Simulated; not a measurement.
# Yb4Se4, PBE: a self-consistent calculation at fixed positions

Program: an electronic-structure code (development build), plane waves with its own PAW datasets. The cell is strained, with displaced atoms. It was generated, and needn't be a real material.

## Input

Lengths are in Å, energies in eV and positions fractional. Keys for the starting density, mixing and convergence are left out.

```yaml
crystal:
  lattice:
    - [-2.993827, 5.934722, 3.005084]
    - [2.94327, -2.950182, 5.925254]
    - [3.024347, 2.992349, -0.019455]
  atoms:
    - { symbol: Yb, position: [0.250057, 0.392249, 0.912256] }
    - { symbol: Yb, position: [0.255731, 0.911484, 0.341045] }
    - { symbol: Yb, position: [0.775223, 0.12916, 0.620466] }
    - { symbol: Yb, position: [0.788207, 0.607517, 0.101113] }
    - { symbol: Se, position: [0.032045, 0.965117, 0.968783] }
    - { symbol: Se, position: [0.988077, 0.482106, 0.506319] }
    - { symbol: Se, position: [0.462352, 0.764676, 0.770053] }
    - { symbol: Se, position: [0.509142, 0.287613, 0.184729] }
kpoints:
  mp_grid: { grid: [3, 3, 5], shift: [0.0, 0.5, 0.5] }
magnetization:
  spin_polarized: true
scf:
  occupations: { method: fermi_dirac }
hamiltonian:
  pseudopotentials: { kind: paw }
  xc: pbe
basis:
  ecutwfc: 420
```

## Result

- Free energy: -77070.4064 eV per cell, -9633.8008 eV per atom (its zero depends on the PAW datasets)
- Energy extrapolated to zero smearing: -77070.3174 eV per cell
- Valence electrons: 160
- k-points at the start of the run: 23
- Spin: collinear, with every site's spin moment under 0.01 μB

Electrons near each atom are the smooth valence density's integral over a sphere (radii in Å: Yb 1.40, Se 1.40). The spheres may overlap, only waves up to 11 Å⁻¹ are summed, and the values aren't ionic charges.

| Atom | Electrons |
|---|---|
| Yb 1 | 22.09 |
| Yb 2 | 22.13 |
| Yb 3 | 22.03 |
| Yb 4 | 22.08 |
| Se 5 | 15.20 |
| Se 6 | 15.22 |
| Se 7 | 15.10 |
| Se 8 | 15.17 |

Long-wave Fourier components of the smooth valence density, as its integral over the cell times exp(-iG·r), in electrons:

| h k l | d, Å | Re | Im |
|---|---|---|---|
| 0 1 0 | 7.142 | -2.87 | -2.43 |
| 1 0 0 | 6.907 | 7.92 | -5.40 |
| 1 -1 0 | 5.441 | -5.73 | -9.18 |
| 1 1 0 | 4.596 | 4.18 | -5.41 |
| 0 0 1 | 4.082 | 14.0 | -0.27 |
| 1 0 1 | 4.050 | -9.19 | -6.02 |
| 0 1 1 | 3.616 | -11.7 | 6.79 |
| 1 -1 1 | 3.605 | -8.43 | -14.1 |
| 0 2 0 | 3.571 | 15.0 | 13.9 |
| 0 1 -1 | 3.476 | -24.1 | 2.38 |
| 2 0 0 | 3.454 | -22.9 | 16.3 |
| 1 1 1 | 3.446 | -22.6 | 15.2 |
| 1 -2 0 | 3.414 | -23.9 | -0.55 |
| 2 -1 0 | 3.336 | 3.93 | -11.1 |

This state isn't known to be the ground state.
